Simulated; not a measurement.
# P2Pb6, PBE0: a self-consistent calculation at fixed positions

Program: an electronic-structure code (development build), plane waves with its own PAW datasets. The cell is a known structure type with other elements put in, then strained and with its atoms displaced. It was generated, and needn't be a real material.

## Input

Lengths are in Å, energies in eV and positions fractional. Keys for the starting density, mixing and convergence are left out.

```yaml
crystal:
  lattice:
    - [5.7352, 0.005062, -0.013169]
    - [-2.863216, 4.956948, 0.041819]
    - [-0.023353, 0.072146, 10.261145]
  atoms:
    - { symbol: P, position: [0.391807, 0.712416, 0.233632] }
    - { symbol: P, position: [0.635453, 0.389908, 0.780309] }
    - { symbol: Pb, position: [0.991179, 0.062392, 0.283186] }
    - { symbol: Pb, position: [0.970206, 0.003469, 0.741243] }
    - { symbol: Pb, position: [0.311823, 0.702421, 0.53906] }
    - { symbol: Pb, position: [0.743781, 0.410051, 0.114566] }
    - { symbol: Pb, position: [0.337454, 0.688922, 0.915567] }
    - { symbol: Pb, position: [0.65651, 0.306396, 0.442047] }
kpoints:
  mp_grid: { grid: [2, 2, 1], shift: [0, 0, 0] }
magnetization:
  spin_polarized: false
scf:
  occupations: { method: fermi_dirac }
hamiltonian:
  pseudopotentials: { kind: paw }
  xc: pbe0
basis:
  ecutwfc: 420
```

## Result

The hybrid ran on the mesh above. Its free energy and density were then corrected to a 4×4×2 mesh, by adding the change that a PBE run showed between the two meshes.

- Free energy: -72950.4119 eV per cell, -9118.8015 eV per atom (its zero depends on the PAW datasets)
- Valence electrons: 94
- k-points at the start of the run: 4
- Spin: not polarised

Electrons near each atom are the smooth valence density's integral over a sphere (radii in Å: P 1.39, Pb 1.40). The spheres may overlap, only waves up to 11 Å⁻¹ are summed, and the values aren't ionic charges.

| Atom | Electrons |
|---|---|
| P 1 | 4.00 |
| P 2 | 3.94 |
| Pb 3 | 11.84 |
| Pb 4 | 11.80 |
| Pb 5 | 11.86 |
| Pb 6 | 11.82 |
| Pb 7 | 11.79 |
| Pb 8 | 11.89 |

Long-wave Fourier components of the smooth valence density, as its integral over the cell times exp(-iG·r), in electrons:

| h k l | d, Å | Re | Im |
|---|---|---|---|
| 0 0 1 | 10.260 | -5.95 | -3.30 |
| 0 0 2 | 5.130 | -3.09 | 4.65 |
| 1 0 0 | 4.969 | 0.15 | 3.63 |
| 1 -1 0 | 4.961 | -7.68 | 3.94 |
| 0 1 0 | 4.959 | -2.86 | 1.17 |
| 0 1 1 | 4.490 | -19.2 | 7.87 |
| 1 -1 -1 | 4.486 | 7.84 | -2.42 |
| 1 0 1 | 4.477 | 11.5 | 0.50 |
| 1 0 -1 | 4.466 | -9.82 | 2.33 |
| 1 -1 1 | 4.447 | -4.57 | 3.46 |
| 0 1 -1 | 4.440 | 5.98 | 0.77 |
| 0 1 2 | 3.591 | -20.8 | 12.3 |
| 1 -1 -2 | 3.586 | -21.5 | -5.18 |
| 1 0 2 | 3.575 | -16.5 | -9.34 |

This state isn't known to be the ground state.
